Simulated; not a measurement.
# LaBi2O4I, r2SCAN: a self-consistent calculation at fixed positions

Program: an electronic-structure code (development build), plane waves with its own PAW datasets. The cell is strained, with displaced atoms. It was generated, and needn't be a real material.

## Input

Lengths are in Å, energies in eV and positions fractional. Keys for the starting density, mixing and convergence are left out.

```yaml
crystal:
  lattice:
    - [3.983743, 0.000816, 0.009079]
    - [0.000816, 3.991951, -0.000623]
    - [0.021912, -0.001505, 9.621442]
  atoms:
    - { symbol: La, position: [0.995444, 0.005234, 0.993544] }
    - { symbol: Bi, position: [0.492693, 0.507134, 0.735135] }
    - { symbol: Bi, position: [0.489457, 0.500183, 0.265454] }
    - { symbol: O, position: [0.506077, 0.001095, 0.848216] }
    - { symbol: O, position: [0.015092, 0.504667, 0.849396] }
    - { symbol: O, position: [0.495776, 0.014953, 0.155205] }
    - { symbol: O, position: [0.010162, 0.514639, 0.15543] }
    - { symbol: I, position: [0.007622, 0.997394, 0.496469] }
kpoints:
  mp_grid: { grid: [5, 5, 2], shift: [0.5, 0.0, 0.0] }
magnetization:
  spin_polarized: false
scf:
  occupations: { method: fermi_dirac, width: 0.0468 }
  lower_state_search: "off"
hamiltonian:
  pseudopotentials: { kind: paw }
  xc: r2scan
basis:
  ecutwfc: 500
```

## Result

- Free energy: -40895.0094 eV per cell, -5111.8762 eV per atom (its zero depends on the PAW datasets)
- Energy extrapolated to zero smearing: -40895.0094 eV per cell
- Valence electrons: 82
- k-points at the start of the run: 26
- Spin: not polarised

Electrons near each atom are the smooth valence density's integral over a sphere (radii in Å: La 1.40, Bi 1.40, O 0.95, I 1.40). The spheres may overlap, only waves up to 11 Å⁻¹ are summed, and the values aren't ionic charges.

| Atom | Electrons |
|---|---|
| La 1 | 8.25 |
| Bi 2 | 12.65 |
| Bi 3 | 12.68 |
| O 4 | 5.72 |
| O 5 | 5.73 |
| O 6 | 5.70 |
| O 7 | 5.70 |
| I 8 | 15.15 |

Long-wave Fourier components of the smooth valence density, as the integral over the cell of the density times exp(-iG·r), in electrons:

| h k l | d, Å | Re | Im |
|---|---|---|---|
| 0 0 1 | 9.621 | 4.50 | -0.17 |
| 0 0 2 | 4.811 | -8.84 | 1.42 |
| 0 1 0 | 3.992 | -1.36 | 0.57 |
| 1 0 0 | 3.984 | -1.39 | -2.29 |
| 0 1 -1 | 3.688 | -3.99 | -0.37 |
| 0 1 1 | 3.687 | -4.96 | -0.36 |
| 1 0 1 | 3.687 | -4.79 | 0.30 |
| 1 0 -1 | 3.675 | -4.08 | 0.45 |
| 0 0 3 | 3.207 | -19.8 | 0.53 |
| 1 0 2 | 3.075 | 30.2 | 1.44 |
| 0 1 -2 | 3.072 | 30.3 | -1.06 |
| 0 1 2 | 3.071 | 30.1 | 0.32 |
| 1 0 -2 | 3.061 | 30.3 | -0.04 |
| 1 1 0 | 2.820 | 10.4 | 1.87 |

This state isn't known to be the ground state.
